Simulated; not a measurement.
# Ti2Ge2Dy2, PBE: a self-consistent calculation at fixed positions

Program: an electronic-structure code (development build), plane waves with its own PAW datasets. The cell is strained, with displaced atoms. It was generated, and needn't be a real material.

## Input

Lengths are in Å, energies in eV and positions fractional. Keys for the starting density, mixing and convergence are left out.

```yaml
crystal:
  lattice:
    - [4.110315, -0.000448, 0.000353]
    - [-0.000448, 4.109915, -0.00012]
    - [0.000666, -0.000226, 7.748619]
  atoms:
    - { symbol: Ti, position: [0.736414, 0.266042, 0.998922] }
    - { symbol: Ti, position: [0.244855, 0.765059, 0.993438] }
    - { symbol: Ge, position: [0.246259, 0.226323, 0.255436] }
    - { symbol: Ge, position: [0.722361, 0.750017, 0.734685] }
    - { symbol: Dy, position: [0.2482, 0.200824, 0.64825] }
    - { symbol: Dy, position: [0.774346, 0.765181, 0.335451] }
kpoints:
  mp_grid: { grid: [5, 5, 3], shift: [0.0, 0.0, 0.0] }
magnetization:
  spin_polarized: false
scf:
  occupations: { method: fermi_dirac }
  lower_state_search: "off"
hamiltonian:
  pseudopotentials: { kind: paw }
  xc: pbe
basis:
  ecutwfc: 420
```

## Result

- Free energy: -34796.2679 eV per cell, -5799.3780 eV per atom (its zero depends on the PAW datasets)
- Energy extrapolated to zero smearing: -34795.4529 eV per cell
- Valence electrons: 92
- k-points at the start of the run: 38
- Spin: not polarised

Electrons near each atom are the smooth valence density's integral over a sphere (radii in Å: Ti 1.40, Ge 1.40, Dy 1.40). The spheres may overlap, only waves up to 11 Å⁻¹ are summed, and the values aren't ionic charges.

| Atom | Electrons |
|---|---|
| Ti 1 | 10.74 |
| Ti 2 | 10.76 |
| Ge 3 | 13.10 |
| Ge 4 | 13.08 |
| Dy 5 | 17.92 |
| Dy 6 | 17.94 |

Long-wave Fourier components of the smooth valence density, as its integral over the cell times exp(-iG·r), in electrons:

| h k l | d, Å | Re | Im |
|---|---|---|---|
| 0 0 1 | 7.749 | -0.05 | -0.57 |
| 1 0 0 | 4.110 | 0.31 | -0.38 |
| 0 1 0 | 4.110 | 7.76 | 0.79 |
| 0 0 2 | 3.874 | -16.0 | -1.70 |
| 1 0 1 | 3.631 | 1.17 | -3.23 |
| 0 1 -1 | 3.631 | -4.96 | -0.57 |
| 1 0 -1 | 3.631 | -4.13 | 4.50 |
| 0 1 1 | 3.631 | -1.83 | 0.93 |
| 1 -1 0 | 2.907 | 29.1 | -6.06 |
| 1 1 0 | 2.906 | -28.5 | -4.71 |
| 1 0 2 | 2.820 | -19.0 | -0.08 |
| 0 1 -2 | 2.819 | 16.5 | 0.01 |
| 0 1 2 | 2.819 | -22.6 | -4.79 |
| 1 0 -2 | 2.819 | 19.2 | -3.76 |

This state isn't known to be the ground state.
